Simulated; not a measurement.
# PrO2, r2SCAN: a self-consistent calculation at fixed positions

Program: an electronic-structure code (development build), plane waves with its own PAW datasets. The cell is a known structure type with other elements put in, at an estimated volume. It was generated, and needn't be a real material.

## Input

Lengths are in Å, energies in eV and positions fractional. Keys for the starting density, mixing and convergence are left out.

```yaml
crystal:
  lattice:
    - [0.0, 2.71649929, 2.71649929]
    - [2.71649929, 0.0, 2.71649929]
    - [2.71649929, 2.71649929, 0.0]
  atoms:
    - { symbol: Pr, position: [0.0, 0.0, 0.0], spin: 1.0 }
    - { symbol: O, position: [0.25, 0.25, 0.25] }
    - { symbol: O, position: [0.75, 0.75, 0.75] }
kpoints:
  mp_grid: { grid: [6, 6, 6], shift: [0.0, 0.0, 0.0] }
magnetization:
  spin_polarized: true
scf:
  occupations: { method: fermi_dirac }
hamiltonian:
  pseudopotentials: { kind: paw }
  xc: r2scan
basis:
  ecutwfc: 500
```

## Result

- Free energy: -8090.7861 eV per cell, -2696.9287 eV per atom (its zero depends on the PAW datasets)
- Energy extrapolated to zero smearing: -8090.7595 eV per cell
- Valence electrons: 25
- k-points at the start of the run: 112 (the crystal's symmetry wasn't imposed)
- Spin: collinear
- Total spin moment of the cell: about 1.0 μB

Electrons near each atom are the smooth valence density's integral over a sphere (radii in Å: Pr 1.40, O 0.95). The spheres may overlap, only waves up to 11 Å⁻¹ are summed, and the values aren't ionic charges. The spin moments are the program's own, from other spheres that don't overlap.

| Atom | Electrons | Spin moment, μB |
|---|---|---|
| Pr 1 | 10.46 | 1.21 |
| O 2 | 5.70 | -0.14 |
| O 3 | 5.70 | -0.14 |

Long-wave Fourier components of the smooth valence density, as its integral over the cell times exp(-iG·r), in electrons:

| h k l | d, Å | Re | Im |
|---|---|---|---|
| 0 0 1 | 3.137 | 5.90 | 0.00 |
| 0 1 0 | 3.137 | 5.90 | 0.00 |
| 1 0 0 | 3.137 | 5.89 | 0.00 |
| 1 1 1 | 3.137 | 5.89 | 0.00 |
| 0 1 1 | 2.716 | -3.77 | 0.00 |
| 1 0 1 | 2.716 | -3.76 | 0.00 |
| 1 1 0 | 2.716 | -3.76 | 0.00 |
| 0 1 -1 | 1.921 | 7.71 | 0.00 |
| 1 0 -1 | 1.921 | 7.73 | 0.00 |
| 1 1 2 | 1.921 | 7.73 | 0.00 |
| 1 2 1 | 1.921 | 7.73 | 0.00 |
| 1 -1 0 | 1.921 | 7.73 | 0.00 |
| 2 1 1 | 1.921 | 7.75 | 0.00 |
| 0 1 2 | 1.638 | 0.93 | 0.00 |

This state isn't known to be the ground state. An open f shell has many self-consistent states, and a run often ends in a higher one.
